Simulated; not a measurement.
# IrRb2F6, r2SCAN: a self-consistent calculation at fixed positions

Program: an electronic-structure code (development build), plane waves with its own PAW datasets. The cell is strained, with displaced atoms. It was generated, and needn't be a real material.

## Input

Lengths are in Å, energies in eV and positions fractional. Keys for the starting density, mixing and convergence are left out.

```yaml
crystal:
  lattice:
    - [2.979899, 5.161823, 0.014213]
    - [-3.000821, 5.173902, 0.013435]
    - [0.000625, 0.012814, 4.800104]
  atoms:
    - { symbol: Ir, position: [0.967745, 0.0764, 0.50984] }
    - { symbol: Rb, position: [0.649256, 0.682603, 0.183601] }
    - { symbol: Rb, position: [0.312809, 0.334429, 0.819138] }
    - { symbol: F, position: [0.176699, 0.168187, 0.328898] }
    - { symbol: F, position: [0.709851, 0.197509, 0.271244] }
    - { symbol: F, position: [0.163875, 0.704913, 0.246196] }
    - { symbol: F, position: [0.285056, 0.85013, 0.671198] }
    - { symbol: F, position: [0.824177, 0.85454, 0.711431] }
    - { symbol: F, position: [0.86437, 0.332431, 0.711863] }
kpoints:
  mp_grid: { grid: [4, 4, 4], shift: [0.5, 0.5, 0.5] }
magnetization:
  spin_polarized: false
scf:
  occupations: { method: methfessel_paxton, width: 0.0247 }
  lower_state_search: "off"
hamiltonian:
  pseudopotentials: { kind: paw }
  xc: r2scan
basis:
  ecutwfc: 500
```

## Result

- Free energy: -23363.5213 eV per cell, -2595.9468 eV per atom (its zero depends on the PAW datasets)
- Energy extrapolated to zero smearing: -23363.5200 eV per cell
- Valence electrons: 77
- k-points at the start of the run: 32
- Spin: not polarised

Electrons near each atom are the smooth valence density's integral over a sphere (radii in Å: Ir 1.40, Rb 1.40, F 0.96). The spheres may overlap, only waves up to 11 Å⁻¹ are summed, and the values aren't ionic charges.

| Atom | Electrons |
|---|---|
| Ir 1 | 17.73 |
| Rb 2 | 7.46 |
| Rb 3 | 7.46 |
| F 4 | 6.85 |
| F 5 | 6.87 |
| F 6 | 6.68 |
| F 7 | 6.79 |
| F 8 | 6.70 |
| F 9 | 7.00 |

Long-wave Fourier components of the smooth valence density, as its integral over the cell times exp(-iG·r), in electrons:

| h k l | d, Å | Re | Im |
|---|---|---|---|
| 0 1 0 | 5.186 | 14.2 | -6.47 |
| 1 1 0 | 5.168 | 15.7 | -6.17 |
| 1 0 0 | 5.168 | 17.4 | 1.09 |
| 0 0 1 | 4.800 | -17.8 | 0.37 |
| 0 1 1 | 3.527 | -15.0 | 7.59 |
| 1 1 1 | 3.526 | -13.6 | 4.04 |
| 1 0 1 | 3.522 | -15.5 | 2.42 |
| 0 1 -1 | 3.518 | -15.4 | 5.02 |
| 1 0 -1 | 3.512 | -13.9 | -3.37 |
| 1 1 -1 | 3.508 | -13.3 | 10.1 |
| 1 2 0 | 2.990 | 3.89 | -4.37 |
| 1 -1 0 | 2.990 | 5.40 | 6.29 |
| 2 1 0 | 2.980 | 8.45 | -0.47 |
| 0 2 0 | 2.593 | -15.3 | -2.64 |

This state isn't known to be the ground state.
